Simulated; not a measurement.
# KISe2, LDA with spin-orbit coupling: a self-consistent calculation at fixed positions

Program: an electronic-structure code (development build), plane waves with its own PAW datasets. The cell is a known structure type with other elements put in, at an estimated volume. It was generated, and needn't be a real material.

## Input

Lengths are in Å, energies in eV and positions fractional. Keys for the starting density, mixing and convergence are left out.

```yaml
crystal:
  lattice:
    - [2.217328, 3.840524, 0.0]
    - [-2.217328, 3.840524, 0.0]
    - [0.0, -2.560345, 7.810712]
  atoms:
    - { symbol: K, position: [0.0, 0.0, 0.0] }
    - { symbol: I, position: [0.5, 0.5, 0.5] }
    - { symbol: Se, position: [0.23958, 0.23958, 0.71874] }
    - { symbol: Se, position: [0.76042, 0.76042, 0.28126] }
kpoints:
  mp_grid: { grid: [5, 5, 3], shift: [0.0, 0.0, 0.5] }
magnetization:
  noncollinear: true
  spin_orbit: true
scf:
  occupations: { method: cold, width: 0.229 }
hamiltonian:
  pseudopotentials: { kind: paw_fr }
  xc: lda
basis:
  ecutwfc: 420
```

## Result

- Free energy: -19622.0610 eV per cell, -4905.5152 eV per atom (its zero depends on the PAW datasets)
- Energy extrapolated to zero smearing: -19622.0556 eV per cell
- Valence electrons: 58
- k-points at the start of the run: 24
- Spin: spinor wavefunctions, with every site's spin moment under 0.01 μB

Electrons near each atom are the smooth valence density's integral over a sphere (radii in Å: K 1.40, I 1.40, Se 1.40). The spheres may overlap, only waves up to 11 Å⁻¹ are summed, and the values aren't ionic charges.

| Atom | Electrons |
|---|---|
| K 1 | 7.83 |
| I 2 | 14.84 |
| Se 3 | 14.78 |
| Se 4 | 14.78 |

Long-wave Fourier components of the smooth valence density, as its integral over the cell times exp(-iG·r), in electrons:

| h k l | d, Å | Re | Im |
|---|---|---|---|
| 0 0 1 | 7.811 | -13.3 | 0.00 |
| 0 0 2 | 3.905 | -5.04 | 0.00 |
| 1 0 0 | 3.790 | -4.23 | 0.00 |
| 0 1 0 | 3.790 | -4.23 | 0.00 |
| 1 1 -1 | 3.790 | -4.23 | 0.00 |
| 1 0 -1 | 3.650 | -6.66 | 0.00 |
| 0 1 -1 | 3.650 | -6.66 | 0.00 |
| 1 1 0 | 3.650 | -6.66 | 0.00 |
| 1 0 1 | 3.212 | 37.8 | 0.00 |
| 0 1 1 | 3.212 | 37.8 | 0.00 |
| 1 1 -2 | 3.212 | 37.8 | 0.00 |
| 0 1 -2 | 2.970 | 1.96 | 0.00 |
| 1 0 -2 | 2.970 | 1.96 | 0.00 |
| 1 1 1 | 2.970 | 1.96 | 0.00 |

This state isn't known to be the ground state.
